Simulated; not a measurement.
# P3In3PdNMn3, r2SCAN: a self-consistent calculation at fixed positions

Program: an electronic-structure code (development build), plane waves with its own PAW datasets. The cell is a stack of two films. It was generated, and needn't be a real material.

## Input

Lengths are in Å, energies in eV and positions fractional. Keys for the starting density, mixing and convergence are left out.

```yaml
crystal:
  lattice:
    - [3.966171, -0.030269, -0.006944]
    - [1.036082, -3.682076, -0.048065]
    - [-0.024309, 0.173929, 13.621507]
  atoms:
    - { symbol: P, position: [0.964988, 0.995799, 0.164774] }
    - { symbol: P, position: [0.246375, 0.408891, 0.387937] }
    - { symbol: P, position: [0.588786, 0.705866, 0.625148] }
    - { symbol: In, position: [0.288635, 0.350784, 0.062451] }
    - { symbol: In, position: [0.588228, 0.697993, 0.280412] }
    - { symbol: In, position: [0.97033, 0.052858, 0.511812] }
    - { symbol: Pd, position: [0.968015, 0.689352, 0.767106] }
    - { symbol: "N", position: [0.443158, 0.175805, 0.916551] }
    - { symbol: Mn, position: [0.988956, 0.159651, 0.908901] }
    - { symbol: Mn, position: [0.476761, 0.121901, 0.763211] }
    - { symbol: Mn, position: [0.398539, 0.67165, 0.913282] }
kpoints:
  mp_grid: { grid: [5, 5, 2], shift: [0.5, 0.5, 0.5] }
magnetization:
  spin_polarized: false
scf:
  occupations: { method: cold, width: 0.0202 }
  lower_state_search: "off"
hamiltonian:
  pseudopotentials: { kind: paw }
  xc: r2scan
basis:
  ecutwfc: 500
```

## Result

- Free energy: -38189.2346 eV per cell, -3471.7486 eV per atom (its zero depends on the PAW datasets)
- Energy extrapolated to zero smearing: -38189.2345 eV per cell
- Valence electrons: 122
- k-points at the start of the run: 25
- Spin: not polarised

Electrons near each atom are the smooth valence density's integral over a sphere (radii in Å: P 1.39, In 1.40, Pd 1.40, N 1.02, Mn 1.40). The spheres may overlap, only waves up to 11 Å⁻¹ are summed, and the values aren't ionic charges.

| Atom | Electrons |
|---|---|
| P 1 | 4.40 |
| P 2 | 4.41 |
| P 3 | 4.42 |
| In 4 | 11.65 |
| In 5 | 11.39 |
| In 6 | 11.31 |
| Pd 7 | 17.59 |
| N 8 | 5.17 |
| Mn 9 | 15.27 |
| Mn 10 | 14.78 |
| Mn 11 | 15.41 |

Long-wave Fourier components of the smooth valence density, as its integral over the cell times exp(-iG·r), in electrons:

| h k l | d, Å | Re | Im |
|---|---|---|---|
| 0 0 1 | 13.618 | 24.4 | 30.1 |
| 0 0 2 | 6.809 | -7.79 | 25.4 |
| 0 0 3 | 4.539 | -10.2 | 3.74 |
| 1 0 0 | 3.810 | -0.09 | -9.66 |
| 0 1 0 | 3.673 | 5.81 | 1.01 |
| 1 0 1 | 3.672 | -5.32 | -9.07 |
| 1 0 -1 | 3.665 | -9.05 | -21.6 |
| 0 1 -1 | 3.569 | -7.33 | -16.2 |
| 0 1 1 | 3.524 | -6.30 | 1.38 |
| 0 0 4 | 3.405 | 14.8 | -2.16 |
| 1 0 2 | 3.330 | 12.2 | -15.3 |
| 1 0 -2 | 3.320 | 6.71 | -10.7 |
| 0 1 -2 | 3.268 | 6.05 | -19.9 |
| 0 1 2 | 3.199 | -0.57 | -18.1 |

This state isn't known to be the ground state.
